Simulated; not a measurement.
# Au8In4Rb2, LDA: a self-consistent calculation at fixed positions

Program: an electronic-structure code (development build), plane waves with its own PAW datasets. The cell is a known structure type with other elements put in, at an estimated volume, with no exact symmetry. It was generated, and needn't be a real material.

## Input

Lengths are in Å, energies in eV and positions fractional. Keys for the starting density, mixing and convergence are left out.

```yaml
crystal:
  lattice:
    - [-4.55851881, 4.54331579, 4.23358978]
    - [4.51860445, -4.53071491, 4.1775127]
    - [4.54592297, 4.51811906, -4.22013494]
  atoms:
    - { symbol: Au, position: [0.999051, 0.548414, 0.8422] }
    - { symbol: Au, position: [0.416711, 0.610148, 0.478045] }
    - { symbol: Au, position: [0.660394, 0.164916, 0.198197] }
    - { symbol: Au, position: [0.232012, 0.025779, 0.518641] }
    - { symbol: Au, position: [0.508754, 0.290548, 0.527705] }
    - { symbol: Au, position: [0.048106, 0.500313, 0.230806] }
    - { symbol: Au, position: [0.790728, 0.966025, 0.464549] }
    - { symbol: Au, position: [0.263543, 0.785317, 0.800507] }
    - { symbol: In, position: [0.687812, 0.126968, 0.759372] }
    - { symbol: In, position: [0.14701, 0.35299, 0.448603] }
    - { symbol: In, position: [0.307851, 0.841288, 0.233044] }
    - { symbol: In, position: [0.867951, 0.644193, 0.509274] }
    - { symbol: Rb, position: [0.282187, 0.25847, 0.993462] }
    - { symbol: Rb, position: [0.699653, 0.745169, 0.980585] }
kpoints:
  mp_grid: { grid: [3, 3, 3], shift: [0.5, 0.0, 0.0] }
magnetization:
  spin_polarized: false
scf:
  occupations: { method: gaussian, width: 0.0437 }
  lower_state_search: "off"
hamiltonian:
  pseudopotentials: { kind: paw }
  xc: lda
basis:
  ecutwfc: 420
```

## Result

- Free energy: -131085.7168 eV per cell, -9363.2655 eV per atom (its zero depends on the PAW datasets)
- Energy extrapolated to zero smearing: -131085.7127 eV per cell
- Valence electrons: 222
- k-points at the start of the run: 14
- Spin: not polarised

Electrons near each atom are the smooth valence density's integral over a sphere (radii in Å: Au 1.40, In 1.40, Rb 1.40). The spheres may overlap, only waves up to 11 Å⁻¹ are summed, and the values aren't ionic charges.

| Atom | Electrons |
|---|---|
| Au 1 | 18.07 |
| Au 2 | 18.31 |
| Au 3 | 17.73 |
| Au 4 | 18.14 |
| Au 5 | 18.15 |
| Au 6 | 18.10 |
| Au 7 | 17.76 |
| Au 8 | 18.02 |
| In 9 | 11.42 |
| In 10 | 12.23 |
| In 11 | 11.63 |
| In 12 | 11.45 |
| Rb 13 | 7.47 |
| Rb 14 | 7.47 |

Long-wave Fourier components of the smooth valence density, as its integral over the cell times exp(-iG·r), in electrons:

| h k l | d, Å | Re | Im |
|---|---|---|---|
| 1 -1 0 | 6.417 | -47.0 | -2.32 |
| 0 0 1 | 6.399 | -50.4 | -5.44 |
| 1 0 -1 | 6.195 | 10.4 | 5.02 |
| 1 0 0 | 6.174 | -0.40 | -16.3 |
| 0 1 -1 | 6.155 | 6.04 | 6.56 |
| 0 1 0 | 6.137 | -5.07 | 3.56 |
| 1 -1 -1 | 4.532 | -49.2 | -1.24 |
| 1 -1 1 | 4.531 | -15.5 | 2.39 |
| 1 1 -1 | 4.205 | -16.7 | -14.4 |
| 2 -1 -1 | 3.669 | -8.09 | 8.43 |
| 2 -1 0 | 3.664 | -27.5 | 7.44 |
| 1 0 -2 | 3.658 | -25.7 | -18.9 |
| 0 1 -2 | 3.650 | 22.3 | 6.63 |
| 1 0 1 | 3.645 | 16.2 | 6.35 |

This state isn't known to be the ground state.
